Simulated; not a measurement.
# O6Rb2Na4B, PBE: a self-consistent calculation at fixed positions

Program: an electronic-structure code (development build), plane waves with its own PAW datasets. The cell is a crystal's, with a point defect. It was generated, and needn't be a real material.

## Input

Lengths are in Å, energies in eV and positions fractional. Keys for the starting density, mixing and convergence are left out.

```yaml
crystal:
  lattice:
    - [6.356039, -0.06677, 0.141425]
    - [-0.061838, 5.759496, 0.018044]
    - [0.127958, 0.017627, 5.498075]
  atoms:
    - { symbol: O, position: [0.251884, 0.952806, 0.650762] }
    - { symbol: O, position: [0.245138, 0.541488, 0.65748] }
    - { symbol: O, position: [0.749082, 0.040591, 0.340132] }
    - { symbol: O, position: [0.747499, 0.45341, 0.34674] }
    - { symbol: Rb, position: [0.752724, 0.75173, 0.887217] }
    - { symbol: Rb, position: [0.248994, 0.237536, 0.113694] }
    - { symbol: O, position: [0.246187, 0.74583, 0.024089] }
    - { symbol: O, position: [0.754778, 0.24349, 0.958344] }
    - { symbol: Na, position: [0.484168, 0.745808, 0.362062] }
    - { symbol: Na, position: [0.014362, 0.752357, 0.368221] }
    - { symbol: Na, position: [0.976169, 0.247044, 0.635201] }
    - { symbol: Na, position: [0.514468, 0.250624, 0.622062] }
    - { symbol: B, position: [0.75228, 0.255195, 0.22659] }
kpoints:
  mp_grid: { grid: [3, 3, 4], shift: [0.5, 0.5, 0.5] }
magnetization:
  spin_polarized: false
scf:
  occupations: { method: fermi_dirac }
  lower_state_search: "off"
hamiltonian:
  pseudopotentials: { kind: paw }
  xc: pbe
basis:
  ecutwfc: 420
```

## Result

- Free energy: -16042.0289 eV per cell, -1234.0022 eV per atom (its zero depends on the PAW datasets)
- Energy extrapolated to zero smearing: -16041.8842 eV per cell
- Valence electrons: 93
- k-points at the start of the run: 18
- Spin: not polarised

Electrons near each atom are the smooth valence density's integral over a sphere (radii in Å: O 0.95, Rb 1.40, Na 1.40, B 1.15). The spheres may overlap, only waves up to 11 Å⁻¹ are summed, and the values aren't ionic charges.

| Atom | Electrons |
|---|---|
| O 1 | 5.36 |
| O 2 | 5.35 |
| O 3 | 5.83 |
| O 4 | 5.89 |
| Rb 5 | 7.48 |
| Rb 6 | 7.48 |
| O 7 | 5.33 |
| O 8 | 5.74 |
| Na 9 | 8.39 |
| Na 10 | 8.38 |
| Na 11 | 8.44 |
| Na 12 | 8.43 |
| B 13 | 5.28 |

Long-wave Fourier components of the smooth valence density, as its integral over the cell times exp(-iG·r), in electrons:

| h k l | d, Å | Re | Im |
|---|---|---|---|
| 1 0 0 | 6.350 | 0.46 | 2.92 |
| 0 1 0 | 5.758 | 0.68 | -2.19 |
| 0 0 1 | 5.494 | -12.4 | -2.05 |
| 1 -1 0 | 4.312 | -9.54 | -0.08 |
| 1 0 1 | 4.252 | 7.92 | 0.84 |
| 1 1 0 | 4.221 | 10.2 | 0.16 |
| 1 0 -1 | 4.064 | -6.54 | -0.75 |
| 0 1 1 | 3.989 | 10.7 | -0.07 |
| 0 1 -1 | 3.961 | -9.93 | 0.52 |
| 1 -1 1 | 3.435 | 1.93 | 1.37 |
| 1 1 1 | 3.406 | -3.02 | -1.32 |
| 1 -1 -1 | 3.350 | 2.86 | 0.65 |
| 1 1 -1 | 3.291 | -2.51 | 0.57 |
| 2 0 0 | 3.175 | -11.6 | 0.73 |

This state isn't known to be the ground state.
